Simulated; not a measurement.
# TiS2Li, a composed functional: a self-consistent calculation at fixed positions

Program: an electronic-structure code (development build), plane waves with its own PAW datasets. The cell is strained, with displaced atoms. It was generated, and needn't be a real material.

## Input

Lengths are in Å, energies in eV and positions fractional. Keys for the starting density, mixing and convergence are left out.

```yaml
crystal:
  lattice:
    - [1.668289, 2.819145, -0.060086]
    - [-1.765782, 2.875432, -0.003081]
    - [-0.101979, -0.065241, 6.360195]
  atoms:
    - { symbol: Ti, position: [0.953328, 0.995175, 0.994063] }
    - { symbol: S, position: [0.359423, 0.354319, 0.236415] }
    - { symbol: S, position: [0.651324, 0.676372, 0.762852] }
    - { symbol: Li, position: [0.016772, 0.97874, 0.493323] }
kpoints:
  mp_grid: { grid: [6, 6, 3], shift: [0.0, 0.0, 0.5] }
magnetization:
  spin_polarized: false
scf:
  occupations: { method: fermi_dirac }
  lower_state_search: "off"
hamiltonian:
  pseudopotentials: { kind: paw }
  xc: { exchange: { b88: 0.11, slater: 0.89 }, correlation: vwn5 }
basis:
  ecutwfc: 420
```

## Result

- Free energy: -4418.2529 eV per cell, -1104.5632 eV per atom (its zero depends on the PAW datasets)
- Energy extrapolated to zero smearing: -4418.2145 eV per cell
- Valence electrons: 27
- k-points at the start of the run: 56
- Spin: not polarised

Electrons near each atom are the smooth valence density's integral over a sphere (radii in Å: Ti 1.40, S 1.32, Li 1.40). The spheres may overlap, only waves up to 11 Å⁻¹ are summed, and the values aren't ionic charges.

| Atom | Electrons |
|---|---|
| Ti 1 | 11.17 |
| S 2 | 5.45 |
| S 3 | 5.49 |
| Li 4 | 2.85 |

Long-wave Fourier components of the smooth valence density, as its integral over the cell times exp(-iG·r), in electrons:

| h k l | d, Å | Re | Im |
|---|---|---|---|
| 0 0 1 | 6.356 | 8.75 | 0.28 |
| 0 0 2 | 3.178 | 3.67 | 0.71 |
| 0 1 0 | 2.984 | 6.33 | 0.75 |
| 1 0 0 | 2.895 | 5.55 | 1.98 |
| 1 1 0 | 2.846 | 6.75 | 2.52 |
| 0 1 1 | 2.719 | 1.06 | 0.53 |
| 0 1 -1 | 2.683 | 8.31 | -0.55 |
| 1 0 -1 | 2.675 | 7.81 | 1.84 |
| 1 1 -1 | 2.619 | 0.64 | 2.41 |
| 1 0 1 | 2.597 | 1.04 | 2.34 |
| 1 1 1 | 2.576 | 7.72 | 1.69 |
| 0 1 2 | 2.194 | 7.71 | 0.82 |
| 1 0 -2 | 2.183 | 8.48 | 0.77 |
| 0 1 -2 | 2.157 | 8.31 | -0.32 |

This state isn't known to be the ground state.
